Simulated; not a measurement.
# O6Ba2MoCo, PBEsol: a self-consistent calculation at fixed positions

Program: an electronic-structure code (development build), plane waves with its own PAW datasets. The cell is a known structure type with other elements put in, then strained and with its atoms displaced. It was generated, and needn't be a real material.

## Input

Lengths are in Å, energies in eV and positions fractional. Keys for the starting density, mixing and convergence are left out.

```yaml
crystal:
  lattice:
    - [0.121678, 3.971042, 4.196212]
    - [4.152037, 0.168752, 4.149139]
    - [4.298943, 4.070875, 0.021846]
  atoms:
    - { symbol: O, position: [0.739775, 0.26012, 0.264635] }
    - { symbol: O, position: [0.256101, 0.745305, 0.263346] }
    - { symbol: O, position: [0.255409, 0.739638, 0.743777] }
    - { symbol: O, position: [0.735768, 0.259929, 0.742196] }
    - { symbol: O, position: [0.272891, 0.256362, 0.736309] }
    - { symbol: O, position: [0.734338, 0.738216, 0.265046] }
    - { symbol: Ba, position: [0.245864, 0.254196, 0.246813] }
    - { symbol: Ba, position: [0.74554, 0.758387, 0.745942] }
    - { symbol: Mo, position: [0.498774, 0.496673, 0.508814] }
    - { symbol: Co, position: [0.9975, 0.9936, 0.997112] }
kpoints:
  mp_grid: { grid: [4, 4, 4], shift: [0.5, 0.0, 0.5] }
magnetization:
  spin_polarized: false
scf:
  occupations: { method: fermi_dirac }
  lower_state_search: "off"
hamiltonian:
  pseudopotentials: { kind: paw }
  xc: pbesol
basis:
  ecutwfc: 420
```

## Result

- Free energy: -25087.1625 eV per cell, -2508.7163 eV per atom (its zero depends on the PAW datasets)
- Energy extrapolated to zero smearing: -25087.0908 eV per cell
- Valence electrons: 87
- k-points at the start of the run: 32
- Spin: not polarised

Electrons near each atom are the smooth valence density's integral over a sphere (radii in Å: O 0.95, Ba 1.40, Mo 1.40, Co 1.39). The spheres may overlap, only waves up to 11 Å⁻¹ are summed, and the values aren't ionic charges.

| Atom | Electrons |
|---|---|
| O 1 | 5.62 |
| O 2 | 5.66 |
| O 3 | 5.64 |
| O 4 | 5.71 |
| O 5 | 5.65 |
| O 6 | 5.63 |
| Ba 7 | 7.38 |
| Ba 8 | 7.38 |
| Mo 9 | 13.60 |
| Co 10 | 16.47 |

Long-wave Fourier components of the smooth valence density, as its integral over the cell times exp(-iG·r), in electrons:

| h k l | d, Å | Re | Im |
|---|---|---|---|
| 1 1 1 | 4.838 | 1.30 | 1.37 |
| 0 0 1 | 4.801 | 1.79 | 0.84 |
| 1 0 0 | 4.643 | 1.75 | 0.15 |
| 0 1 0 | 4.572 | 2.67 | 0.38 |
| 1 1 0 | 4.161 | 23.5 | 1.53 |
| 0 1 1 | 4.158 | 23.4 | 0.73 |
| 1 0 1 | 3.930 | 23.4 | -0.97 |
| 1 1 2 | 2.955 | 17.7 | 1.19 |
| 1 0 -1 | 2.951 | 17.7 | 0.64 |
| 1 2 1 | 2.931 | 17.4 | 0.99 |
| 2 1 1 | 2.882 | 17.3 | 1.37 |
| 0 1 -1 | 2.833 | 16.8 | 0.48 |
| 1 -1 0 | 2.766 | 16.2 | -0.82 |
| 0 1 2 | 2.543 | 5.03 | 1.39 |

This state isn't known to be the ground state.
